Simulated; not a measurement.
# LiAu, PBE: a self-consistent calculation at fixed positions

Program: an electronic-structure code (development build), plane waves with its own PAW datasets. The cell is a known structure type with other elements put in, then strained and with its atoms displaced. It was generated, and needn't be a real material.

## Input

Lengths are in Å, energies in eV and positions fractional. Keys for the starting density, mixing and convergence are left out.

```yaml
crystal:
  lattice:
    - [1.456132, 2.459254, -0.011522]
    - [-1.45533, 2.458792, -0.023213]
    - [0.01745, -0.029934, 4.296563]
  atoms:
    - { symbol: Li, position: [0.010933, 0.004744, 0.998234] }
    - { symbol: Au, position: [0.316646, 0.338118, 0.490432] }
kpoints:
  mp_grid: { grid: [7, 7, 4], shift: [0.0, 0.5, 0.5] }
magnetization:
  spin_polarized: false
scf:
  occupations: { method: fermi_dirac }
  lower_state_search: "off"
hamiltonian:
  pseudopotentials: { kind: paw }
  xc: pbe
basis:
  ecutwfc: 420
```

## Result

- Free energy: -13354.7964 eV per cell, -6677.3982 eV per atom (its zero depends on the PAW datasets)
- Energy extrapolated to zero smearing: -13354.7834 eV per cell
- Valence electrons: 22
- k-points at the start of the run: 98
- Spin: not polarised

Electrons near each atom are the smooth valence density's integral over a sphere (radii in Å: Li 1.40, Au 1.40). The spheres may overlap, only waves up to 11 Å⁻¹ are summed, and the values aren't ionic charges.

| Atom | Electrons |
|---|---|
| Li 1 | 2.90 |
| Au 2 | 17.88 |

Long-wave Fourier components of the smooth valence density, as its integral over the cell times exp(-iG·r), in electrons:

| h k l | d, Å | Re | Im |
|---|---|---|---|
| 0 0 1 | 4.296 | -12.6 | -0.87 |
| 1 0 0 | 2.506 | -2.25 | -8.97 |
| 0 1 0 | 2.505 | -3.40 | -8.29 |
| 1 1 0 | 2.459 | -3.68 | 7.67 |
| 0 1 -1 | 2.177 | 6.19 | 6.51 |
| 1 0 -1 | 2.165 | 5.22 | 6.95 |
| 1 0 1 | 2.164 | 4.34 | 7.38 |
| 0 1 1 | 2.151 | 5.28 | 6.93 |
| 0 0 2 | 2.148 | 9.29 | 0.97 |
| 1 1 -1 | 2.147 | 5.58 | -6.94 |
| 1 1 1 | 2.121 | 6.27 | -6.26 |
| 0 1 -2 | 1.642 | -1.64 | -3.78 |
| 1 0 -2 | 1.631 | -1.09 | -4.14 |
| 1 0 2 | 1.631 | -0.06 | -4.53 |

This state isn't known to be the ground state.
